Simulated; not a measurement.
# Ca2Pb2F8O4, a composed functional: a self-consistent calculation at fixed positions

Program: an electronic-structure code (development build), plane waves with its own PAW datasets. The cell is disordered. It was generated, and needn't be a real material.

## Input

Lengths are in Å, energies in eV and positions fractional. Keys for the starting density, mixing and convergence are left out.

```yaml
crystal:
  lattice:
    - [6.871252, 0.313425, 1.07411]
    - [1.240514, 5.828974, 0.364591]
    - [0.413703, 0.903726, 6.569665]
  atoms:
    - { symbol: Ca, position: [0.160981, 0.821408, 0.797758] }
    - { symbol: Ca, position: [0.742667, 0.051828, 0.501577] }
    - { symbol: Pb, position: [0.37285, 0.227174, 0.913727] }
    - { symbol: Pb, position: [0.004387, 0.441118, 0.573393] }
    - { symbol: F, position: [0.543457, 0.649785, 0.396714] }
    - { symbol: F, position: [0.877508, 0.730947, 0.163221] }
    - { symbol: F, position: [0.851514, 0.12124, 0.056356] }
    - { symbol: F, position: [0.123847, 0.146752, 0.305598] }
    - { symbol: F, position: [0.624619, 0.962689, 0.147798] }
    - { symbol: F, position: [0.7466, 0.754354, 0.906384] }
    - { symbol: F, position: [0.397598, 0.820285, 0.161123] }
    - { symbol: F, position: [0.390962, 0.39606, 0.438787] }
    - { symbol: O, position: [0.386487, 0.986004, 0.39872] }
    - { symbol: O, position: [0.290715, 0.53098, 0.171178] }
    - { symbol: O, position: [0.604312, 0.600184, 0.688904] }
    - { symbol: O, position: [0.100032, 0.833601, 0.250244] }
kpoints:
  mp_grid: { grid: [3, 3, 3], shift: [0.0, 0.0, 0.5] }
magnetization:
  spin_polarized: false
scf:
  occupations: { method: gaussian, width: 0.0311 }
  lower_state_search: "off"
hamiltonian:
  pseudopotentials: { kind: paw }
  xc: { exchange: { rpbe: 0.45, slater: 0.55 }, correlation: pbe }
basis:
  ecutwfc: 420
```

## Result

- Free energy: -35520.1694 eV per cell, -2220.0106 eV per atom (its zero depends on the PAW datasets)
- Energy extrapolated to zero smearing: -35520.1659 eV per cell
- Valence electrons: 128
- k-points at the start of the run: 14
- Spin: not polarised

Electrons near each atom are the smooth valence density's integral over a sphere (radii in Å: Ca 1.40, Pb 1.40, F 0.96, O 0.95). The spheres may overlap, only waves up to 11 Å⁻¹ are summed, and the values aren't ionic charges.

| Atom | Electrons |
|---|---|
| Ca 1 | 8.21 |
| Ca 2 | 8.17 |
| Pb 3 | 11.73 |
| Pb 4 | 11.73 |
| F 5 | 6.43 |
| F 6 | 6.49 |
| F 7 | 6.53 |
| F 8 | 6.52 |
| F 9 | 6.49 |
| F 10 | 6.50 |
| F 11 | 6.46 |
| F 12 | 6.54 |
| O 13 | 5.19 |
| O 14 | 5.21 |
| O 15 | 5.23 |
| O 16 | 5.16 |

Long-wave Fourier components of the smooth valence density, as its integral over the cell times exp(-iG·r), in electrons:

| h k l | d, Å | Re | Im |
|---|---|---|---|
| 1 0 0 | 6.620 | -6.33 | -6.11 |
| 0 0 1 | 6.400 | -1.05 | -17.6 |
| 0 1 0 | 5.695 | 8.45 | 11.0 |
| 1 0 1 | 5.070 | -6.65 | 4.62 |
| 1 1 0 | 4.891 | -10.4 | 4.71 |
| 0 1 1 | 4.634 | 20.7 | -5.69 |
| 1 1 1 | 4.508 | -1.55 | 7.21 |
| 1 0 -1 | 4.242 | 4.36 | -1.89 |
| 0 1 -1 | 3.955 | 7.31 | 19.6 |
| 1 -1 0 | 3.908 | 9.33 | 7.98 |
| 1 1 -1 | 3.466 | -2.50 | 13.7 |
| 1 -1 -1 | 3.342 | -7.41 | -6.58 |
| 1 -1 1 | 3.328 | 15.9 | -6.81 |
| 2 0 0 | 3.310 | -0.92 | 7.49 |

This state isn't known to be the ground state.
